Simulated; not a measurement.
# O6Cu4Ag4, PBE +U: a self-consistent calculation at fixed positions

Program: an electronic-structure code (development build), plane waves with its own PAW datasets. The cell matches entry 1509784 of the Crystallography Open Database, at 0.968 times its volume per atom.

## Input

Lengths are in Å, energies in eV and positions fractional. Keys for the starting density, mixing and convergence are left out.

```yaml
crystal:
  lattice:
    - [-2.91674584, 2.91674584, 5.29858844]
    - [2.91674584, -2.91674584, 5.29858844]
    - [2.91674584, 2.91674584, -5.29858844]
  atoms:
    - { symbol: O, position: [0.3869, 0.1369, 0.25] }
    - { symbol: O, position: [0.1369, 0.3869, 0.75] }
    - { symbol: O, position: [0.6131, 0.8631, 0.75] }
    - { symbol: O, position: [0.8631, 0.6131, 0.25] }
    - { symbol: O, position: [0.625, 0.375, 0.25] }
    - { symbol: O, position: [0.375, 0.625, 0.75] }
    - { symbol: Cu, position: [0.5, 0.5, 0.0], spin: 1.0 }
    - { symbol: Cu, position: [0.5, 0.0, 0.0], spin: 1.0 }
    - { symbol: Cu, position: [0.0, 0.5, 0.5], spin: -1.0 }
    - { symbol: Cu, position: [0.5, 0.5, 0.5], spin: -1.0 }
    - { symbol: Ag, position: [0.0, 0.0, 0.0] }
    - { symbol: Ag, position: [0.0, 0.5, 0.0] }
    - { symbol: Ag, position: [0.5, 0.0, 0.5] }
    - { symbol: Ag, position: [0.0, 0.0, 0.5] }
kpoints:
  mp_grid: { grid: [4, 4, 5], shift: [0.0, 0.0, 0.5] }
magnetization:
  spin_polarized: true
scf:
  occupations: { method: fermi_dirac, width: 0.078 }
hamiltonian:
  pseudopotentials: { kind: paw }
  xc: pbe
  hubbard:
    projectors: all-electron-ortho-atomic
    sites: [{ species: Cu, l: d, u_eff: 1.36 }]
basis:
  ecutwfc: 420
```

## Result

- Free energy: -60256.1916 eV per cell, -4304.0137 eV per atom (its zero depends on the PAW datasets)
- Energy extrapolated to zero smearing: -60256.1682 eV per cell
- Valence electrons: 188
- k-points at the start of the run: 42
- Spin: collinear
- Total spin moment of the cell: about 0.0 μB

Electrons near each atom are the smooth valence density's integral over a sphere (radii in Å: O 0.95, Cu 1.40, Ag 1.40). The spheres may overlap, only waves up to 11 Å⁻¹ are summed, and the values aren't ionic charges. The spin moments are the program's own, from other spheres that don't overlap.

| Atom | Electrons | Spin moment, μB |
|---|---|---|
| O 1 | 5.69 | 0.00 |
| O 2 | 5.69 | 0.00 |
| O 3 | 5.69 | 0.00 |
| O 4 | 5.69 | 0.00 |
| O 5 | 5.64 | 0.00 |
| O 6 | 5.64 | 0.00 |
| Cu 7 | 19.24 | 0.47 |
| Cu 8 | 19.24 | 0.47 |
| Cu 9 | 19.24 | -0.47 |
| Cu 10 | 19.24 | -0.47 |
| Ag 11 | 18.18 | 0.00 |
| Ag 12 | 18.18 | 0.00 |
| Ag 13 | 18.18 | 0.00 |
| Ag 14 | 18.18 | 0.00 |

Long-wave Fourier components of the smooth valence density, as its integral over the cell times exp(-iG·r), in electrons:

| h k l | d, Å | Re | Im |
|---|---|---|---|
| 0 1 0 | 5.110 | -10.4 | 0.00 |
| 0 1 -1 | 5.110 | 10.4 | 0.00 |
| 1 0 0 | 5.110 | -10.4 | 0.00 |
| 1 0 -1 | 5.110 | -10.4 | 0.00 |
| 0 2 -1 | 3.255 | 8.96 | 0.00 |
| 1 1 0 | 3.255 | -8.95 | 0.00 |
| 1 1 -2 | 3.255 | 8.95 | 0.00 |
| 2 0 -1 | 3.255 | -8.96 | 0.00 |
| 1 2 -2 | 3.022 | -0.26 | 0.00 |
| 1 2 -1 | 3.022 | -0.26 | 0.00 |
| 2 1 -2 | 3.022 | -0.26 | 0.00 |
| 2 1 -1 | 3.022 | 0.26 | 0.00 |
| 1 -1 1 | 2.917 | -26.0 | 0.00 |
| 1 -1 -1 | 2.917 | 26.0 | 0.00 |

This state isn't known to be the ground state.
